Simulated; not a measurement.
# Cu4O6Ag4, PBE +U: a self-consistent calculation at fixed positions

Program: an electronic-structure code (development build), plane waves with its own PAW datasets. The cell matches entry 1509785 of the Crystallography Open Database, at 0.996 times its volume per atom.

## Input

Lengths are in Å, energies in eV and positions fractional. Keys for the starting density, mixing and convergence are left out.

```yaml
crystal:
  lattice:
    - [-2.93935645, 2.93935645, 5.33705667]
    - [2.93935645, -2.93935645, 5.33705667]
    - [2.93935645, 2.93935645, -5.33705667]
  atoms:
    - { symbol: Cu, position: [0.5, 0.5, 0.0], spin: 1.0 }
    - { symbol: Cu, position: [0.5, 0.0, 0.0], spin: 1.0 }
    - { symbol: Cu, position: [0.0, 0.5, 0.5], spin: -1.0 }
    - { symbol: Cu, position: [0.5, 0.5, 0.5], spin: -1.0 }
    - { symbol: O, position: [0.394, 0.144, 0.25], spin: 0.0 }
    - { symbol: O, position: [0.144, 0.394, 0.75], spin: 0.0 }
    - { symbol: O, position: [0.606, 0.856, 0.75], spin: 0.0 }
    - { symbol: O, position: [0.856, 0.606, 0.25], spin: 0.0 }
    - { symbol: Ag, position: [0.0, 0.0, 0.0], spin: 0.0 }
    - { symbol: Ag, position: [0.0, 0.5, 0.0], spin: 0.0 }
    - { symbol: Ag, position: [0.5, 0.0, 0.5], spin: 0.0 }
    - { symbol: Ag, position: [0.0, 0.0, 0.5], spin: 0.0 }
    - { symbol: O, position: [0.625, 0.375, 0.25], spin: 0.0 }
    - { symbol: O, position: [0.375, 0.625, 0.75], spin: 0.0 }
kpoints:
  mp_grid: { grid: [4, 4, 4], shift: [0.5, 0.5, 0.5] }
magnetization:
  spin_polarized: true
scf:
  occupations: { method: fermi_dirac }
hamiltonian:
  pseudopotentials: { kind: paw }
  xc: pbe
  hubbard:
    projectors: all-electron-ortho-atomic
    sites: [{ species: Cu, l: d, u_eff: 1.92 }]
basis:
  ecutwfc: 420
```

## Result

- Free energy: -60255.6956 eV per cell, -4303.9783 eV per atom (its zero depends on the PAW datasets)
- Energy extrapolated to zero smearing: -60255.6581 eV per cell
- Valence electrons: 188
- k-points at the start of the run: 32 (the crystal's symmetry wasn't imposed)
- Spin: collinear
- Total spin moment of the cell: about 0.0 μB

Electrons near each atom are the smooth valence density's integral over a sphere (radii in Å: Cu 1.40, O 0.95, Ag 1.40). The spheres may overlap, only waves up to 11 Å⁻¹ are summed, and the values aren't ionic charges. The spin moments are the program's own, from other spheres that don't overlap.

| Atom | Electrons | Spin moment, μB |
|---|---|---|
| Cu 1 | 19.31 | 0.47 |
| Cu 2 | 19.31 | 0.47 |
| Cu 3 | 19.31 | -0.47 |
| Cu 4 | 19.31 | -0.47 |
| O 5 | 5.68 | 0.00 |
| O 6 | 5.68 | 0.00 |
| O 7 | 5.68 | 0.00 |
| O 8 | 5.68 | 0.00 |
| Ag 9 | 18.04 | 0.00 |
| Ag 10 | 18.04 | 0.00 |
| Ag 11 | 18.04 | 0.00 |
| Ag 12 | 18.04 | 0.00 |
| O 13 | 5.63 | 0.00 |
| O 14 | 5.63 | 0.00 |

Long-wave Fourier components of the smooth valence density, as its integral over the cell times exp(-iG·r), in electrons:

| h k l | d, Å | Re | Im |
|---|---|---|---|
| 0 1 0 | 5.149 | -11.1 | 0.00 |
| 0 1 -1 | 5.149 | 11.1 | 0.00 |
| 1 0 0 | 5.149 | -11.1 | 0.00 |
| 1 0 -1 | 5.149 | -11.1 | 0.00 |
| 0 2 -1 | 3.280 | 8.70 | 0.00 |
| 1 1 0 | 3.280 | -8.69 | 0.00 |
| 1 1 -2 | 3.280 | 8.69 | 0.00 |
| 2 0 -1 | 3.280 | -8.70 | 0.00 |
| 1 2 -2 | 3.044 | -1.79 | 0.00 |
| 1 2 -1 | 3.044 | -1.79 | 0.00 |
| 2 1 -2 | 3.044 | -1.79 | 0.00 |
| 2 1 -1 | 3.044 | 1.79 | 0.00 |
| 1 -1 1 | 2.939 | -26.1 | 0.00 |
| 1 -1 -1 | 2.939 | 26.1 | 0.00 |

This state isn't known to be the ground state.
